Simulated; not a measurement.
# MnO3La, PBE +U: a self-consistent calculation at fixed positions

Program: an electronic-structure code (development build), plane waves with its own PAW datasets. The cell is a known structure type with other elements put in, at an estimated volume. It was generated, and needn't be a real material.

## Input

Lengths are in Å, energies in eV and positions fractional. Keys for the starting density, mixing and convergence are left out.

```yaml
crystal:
  lattice:
    - [3.96779093, 0.0, 0.0]
    - [0.0, 3.96779093, 0.0]
    - [0.0, 0.0, 3.96779093]
  atoms:
    - { symbol: Mn, position: [0.0, 0.0, 0.0], spin: 4.0 }
    - { symbol: O, position: [0.5, 0.0, 0.0] }
    - { symbol: O, position: [0.0, 0.5, 0.0] }
    - { symbol: O, position: [0.0, 0.0, 0.5] }
    - { symbol: La, position: [0.5, 0.5, 0.5] }
kpoints:
  mp_grid: { grid: [5, 5, 5], shift: [0.0, 0.0, 0.0] }
magnetization:
  spin_polarized: true
scf:
  occupations: { method: gaussian, width: 0.0287 }
hamiltonian:
  pseudopotentials: { kind: paw }
  xc: pbe
  hubbard:
    projectors: all-electron-ortho-atomic
    sites: [{ species: Mn, l: d, u_eff: 6.33 }]
basis:
  ecutwfc: 420
```

## Result

- Free energy: -11853.7600 eV per cell, -2370.7520 eV per atom (its zero depends on the PAW datasets)
- Energy extrapolated to zero smearing: -11853.7599 eV per cell
- Valence electrons: 44
- k-points at the start of the run: 10
- Spin: collinear
- Total spin moment of the cell: about 4.0 μB

Electrons near each atom are the smooth valence density's integral over a sphere (radii in Å: Mn 1.40, O 0.95, La 1.40). The spheres may overlap, only waves up to 11 Å⁻¹ are summed, and the values aren't ionic charges. The spin moments are the program's own, from other spheres that don't overlap.

| Atom | Electrons | Spin moment, μB |
|---|---|---|
| Mn 1 | 15.13 | 3.64 |
| O 2 | 5.69 | -0.08 |
| O 3 | 5.69 | -0.08 |
| O 4 | 5.69 | -0.08 |
| La 5 | 8.05 | 0.02 |

Eigenvalues of the Hubbard occupation matrices (spin up; spin down):

- Mn 1 3d: 0.81 0.81 1.00 1.00 1.00; 0.05 0.05 0.05 0.15 0.15

Long-wave Fourier components of the smooth valence density, as its integral over the cell times exp(-iG·r), in electrons:

| h k l | d, Å | Re | Im |
|---|---|---|---|
| 0 0 1 | 3.968 | 11.1 | 0.00 |
| 0 1 0 | 3.968 | 11.1 | 0.00 |
| 1 0 0 | 3.968 | 11.1 | 0.00 |
| 0 1 1 | 2.806 | 9.04 | 0.00 |
| 0 1 -1 | 2.806 | 9.04 | 0.00 |
| 1 0 1 | 2.806 | 9.04 | 0.00 |
| 1 0 -1 | 2.806 | 9.04 | 0.00 |
| 1 1 0 | 2.806 | 9.04 | 0.00 |
| 1 -1 0 | 2.806 | 9.04 | 0.00 |
| 1 1 1 | 2.291 | -4.52 | 0.00 |
| 1 1 -1 | 2.291 | -4.52 | 0.00 |
| 1 -1 1 | 2.291 | -4.52 | 0.00 |
| 1 -1 -1 | 2.291 | -4.52 | 0.00 |
| 0 0 2 | 1.984 | 17.8 | 0.00 |

This state isn't known to be the ground state.
